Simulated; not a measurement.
# F4Cu4O4H4, BLYP: a self-consistent calculation at fixed positions

Program: an electronic-structure code (development build), plane waves with its own PAW datasets. The cell is strained, with displaced atoms. It was generated, and needn't be a real material.

## Input

Lengths are in Å, energies in eV and positions fractional. Keys for the starting density, mixing and convergence are left out.

```yaml
crystal:
  lattice:
    - [5.22953, -0.010004, 0.002218]
    - [-0.012033, 6.32617, -0.022848]
    - [-1.945834, -0.013023, 4.647904]
  atoms:
    - { symbol: F, position: [0.38308, 0.386656, 0.751933] }
    - { symbol: F, position: [0.125698, 0.881959, 0.24708] }
    - { symbol: F, position: [0.619772, 0.614085, 0.259267] }
    - { symbol: F, position: [0.881283, 0.114865, 0.743122] }
    - { symbol: Cu, position: [0.260183, 0.129507, 0.988189] }
    - { symbol: Cu, position: [0.238652, 0.623808, 0.014218] }
    - { symbol: Cu, position: [0.750004, 0.876577, 0.008201] }
    - { symbol: Cu, position: [0.751878, 0.376466, 0.985621] }
    - { symbol: O, position: [0.166199, 0.378406, 0.178049] }
    - { symbol: O, position: [0.347124, 0.868115, 0.824545] }
    - { symbol: O, position: [0.830669, 0.633962, 0.81313] }
    - { symbol: O, position: [0.668175, 0.132438, 0.175391] }
    - { symbol: H, position: [0.213623, 0.370767, 0.375819] }
    - { symbol: H, position: [0.293005, 0.866688, 0.612412] }
    - { symbol: H, position: [0.799407, 0.629947, 0.624345] }
    - { symbol: H, position: [0.707158, 0.132795, 0.38087] }
kpoints:
  mp_grid: { grid: [4, 3, 4], shift: [0.5, 0.5, 0.0] }
magnetization:
  spin_polarized: false
scf:
  occupations: { method: fermi_dirac }
  lower_state_search: "off"
hamiltonian:
  pseudopotentials: { kind: paw }
  xc: blyp
basis:
  ecutwfc: 420
```

## Result

- Free energy: -32116.8789 eV per cell, -2007.3049 eV per atom (its zero depends on the PAW datasets)
- Energy extrapolated to zero smearing: -32116.7330 eV per cell
- Valence electrons: 132
- k-points at the start of the run: 24
- Spin: not polarised

Electrons near each atom are the smooth valence density's integral over a sphere (radii in Å: F 0.96, Cu 1.40, O 0.95, H 0.66). The spheres may overlap, only waves up to 11 Å⁻¹ are summed, and the values aren't ionic charges.

| Atom | Electrons |
|---|---|
| F 1 | 6.73 |
| F 2 | 6.73 |
| F 3 | 6.71 |
| F 4 | 6.72 |
| Cu 5 | 19.02 |
| Cu 6 | 19.15 |
| Cu 7 | 19.17 |
| Cu 8 | 19.14 |
| O 9 | 5.93 |
| O 10 | 5.84 |
| O 11 | 5.94 |
| O 12 | 5.88 |
| H 13 | 1.15 |
| H 14 | 0.98 |
| H 15 | 1.25 |
| H 16 | 1.03 |

Long-wave Fourier components of the smooth valence density, as its integral over the cell times exp(-iG·r), in electrons:

| h k l | d, Å | Re | Im |
|---|---|---|---|
| 0 1 0 | 6.326 | -0.85 | -0.02 |
| 1 0 0 | 4.825 | -0.32 | 0.29 |
| 0 0 1 | 4.649 | 73.1 | 0.51 |
| 1 0 -1 | 4.271 | 1.57 | -0.13 |
| 1 -1 0 | 3.848 | 4.29 | -0.52 |
| 1 1 0 | 3.825 | 3.96 | 1.81 |
| 0 1 -1 | 3.759 | -5.03 | -0.97 |
| 0 1 1 | 3.733 | 4.86 | -0.08 |
| 1 1 -1 | 3.541 | -7.50 | 3.00 |
| 1 -1 -1 | 3.538 | -6.65 | -1.81 |
| 0 2 0 | 3.163 | 1.44 | 0.03 |
| 1 0 1 | 2.844 | -1.29 | -0.81 |
| 1 -2 0 | 2.653 | 25.0 | 1.01 |
| 1 2 0 | 2.638 | -24.8 | 0.16 |

This state isn't known to be the ground state.
